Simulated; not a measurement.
# AsN, BLYP: a self-consistent calculation at fixed positions

Program: an electronic-structure code (development build), plane waves with its own PAW datasets. The cell is a known structure type with other elements put in, then strained and with its atoms displaced. It was generated, and needn't be a real material.

## Input

Lengths are in Å, energies in eV and positions fractional. Keys for the starting density, mixing and convergence are left out.

```yaml
crystal:
  lattice:
    - [0.001838, 2.24968, 2.256629]
    - [2.249451, 0.004368, 2.254099]
    - [2.251672, 2.249371, 0.002147]
  atoms:
    - { symbol: As, position: [0.488632, 0.501234, 0.518823] }
    - { symbol: "N", position: [0.011011, 0.996061, 0.02062] }
kpoints:
  mp_grid: { grid: [7, 7, 7], shift: [0.0, 0.5, 0.0] }
magnetization:
  spin_polarized: false
scf:
  occupations: { method: fermi_dirac, width: 0.0365 }
  lower_state_search: "off"
hamiltonian:
  pseudopotentials: { kind: paw }
  xc: blyp
basis:
  ecutwfc: 420
```

## Result

- Free energy: -5249.7263 eV per cell, -2624.8632 eV per atom (its zero depends on the PAW datasets)
- Energy extrapolated to zero smearing: -5249.7260 eV per cell
- Valence electrons: 20
- k-points at the start of the run: 172
- Spin: not polarised

Electrons near each atom are the smooth valence density's integral over a sphere (radii in Å: As 1.40, N 1.02). The spheres may overlap, only waves up to 11 Å⁻¹ are summed, and the values aren't ionic charges.

| Atom | Electrons |
|---|---|
| As 1 | 14.07 |
| N 2 | 4.82 |

Long-wave Fourier components of the smooth valence density, as its integral over the cell times exp(-iG·r), in electrons:

| h k l | d, Å | Re | Im |
|---|---|---|---|
| 1 1 1 | 2.602 | -6.07 | -0.01 |
| 1 0 0 | 2.599 | -6.02 | -0.84 |
| 0 0 1 | 2.599 | -6.00 | 0.68 |
| 0 1 0 | 2.595 | -6.02 | 0.14 |
| 1 1 0 | 2.254 | 10.6 | 0.39 |
| 0 1 1 | 2.250 | 10.5 | -1.27 |
| 1 0 1 | 2.247 | 10.5 | -0.89 |
| 2 1 1 | 1.593 | 6.72 | -0.21 |
| 1 0 -1 | 1.593 | 6.66 | 1.11 |
| 1 2 1 | 1.592 | 6.73 | -0.53 |
| 1 1 2 | 1.591 | 6.61 | -1.32 |
| 0 1 -1 | 1.590 | 6.69 | 0.80 |
| 1 -1 0 | 1.589 | 6.70 | 0.32 |
| 2 2 1 | 1.360 | -3.72 | -0.19 |

This state isn't known to be the ground state.
